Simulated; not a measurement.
# O4Na2Mn2, r2SCAN: a self-consistent calculation at fixed positions

Program: an electronic-structure code (development build), plane waves with its own PAW datasets. The cell is a slab in vacuum. It was generated, and needn't be a real material.

## Input

Lengths are in Å, energies in eV and positions fractional. Keys for the starting density, mixing and convergence are left out.

```yaml
crystal:
  lattice:
    - [2.851374, 0.0, 0.0]
    - [0.008549, -4.740928, 0.0]
    - [0.0, 0.0, 21.68755901]
  atoms:
    - { symbol: O, position: [0.266962, 0.766992, 0.40466012] }
    - { symbol: O, position: [0.675153, 0.241035, 0.60048355] }
    - { symbol: Na, position: [0.222765, 0.225796, 0.39192977] }
    - { symbol: Na, position: [0.766809, 0.729544, 0.60807023] }
    - { symbol: O, position: [0.277411, 0.797315, 0.52566691] }
    - { symbol: O, position: [0.756436, 0.24773, 0.48200736] }
    - { symbol: Mn, position: [0.257397, 0.228495, 0.5351966], spin: 4.5 }
    - { symbol: Mn, position: [0.755986, 0.747611, 0.46558996], spin: -4.5 }
kpoints:
  mp_grid: { grid: [6, 4, 1], shift: [0.5, 0.0, 0.0] }
magnetization:
  spin_polarized: true
scf:
  occupations: { method: fermi_dirac }
hamiltonian:
  pseudopotentials: { kind: paw }
  xc: r2scan
efield:
  axis: 3
  dipole_correction: true
  amplitude: -0.229
basis:
  ecutwfc: 500
```

## Result

- Free energy: -13063.2660 eV per cell, -1632.9083 eV per atom (its zero depends on the PAW datasets)
- Energy extrapolated to zero smearing: -13063.2615 eV per cell
- Valence electrons: 72
- k-points at the start of the run: 12
- Spin: collinear
- Total spin moment of the cell: about 0.0 μB

Electrons near each atom are the smooth valence density's integral over a sphere (radii in Å: O 0.95, Na 1.40, Mn 1.40). The spheres may overlap, only waves up to 11 Å⁻¹ are summed, and the values aren't ionic charges. The spin moments are the program's own, from other spheres that don't overlap.

| Atom | Electrons | Spin moment, μB |
|---|---|---|
| O 1 | 5.69 | -0.02 |
| O 2 | 5.66 | 0.03 |
| Na 3 | 8.38 | 0.00 |
| Na 4 | 8.40 | 0.00 |
| O 5 | 5.79 | 0.05 |
| O 6 | 5.83 | -0.02 |
| Mn 7 | 15.44 | 3.09 |
| Mn 8 | 14.95 | -3.22 |

Long-wave Fourier components of the smooth valence density, as the integral over the cell of the density times exp(-iG·r), in electrons:

| h k l | d, Å | Re | Im |
|---|---|---|---|
| 0 0 1 | 21.688 | -64.5 | 0.56 |
| 0 0 2 | 10.844 | 45.2 | -0.86 |
| 0 0 3 | 7.229 | -21.8 | 0.80 |
| 0 0 4 | 5.422 | 2.88 | -0.50 |
| 0 1 0 | 4.741 | 4.26 | -0.14 |
| 0 1 1 | 4.632 | -2.96 | -0.77 |
| 0 1 -1 | 4.632 | -4.98 | 0.88 |
| 0 1 2 | 4.344 | -0.07 | 1.15 |
| 0 1 -2 | 4.344 | 6.47 | -0.94 |
| 0 0 5 | 4.338 | 6.10 | 0.24 |
| 0 1 3 | 3.965 | 5.03 | -0.51 |
| 0 1 -3 | 3.965 | -9.45 | 0.20 |
| 0 0 6 | 3.615 | -4.69 | -0.22 |
| 0 1 4 | 3.569 | -11.0 | -1.15 |

This state isn't known to be the ground state.
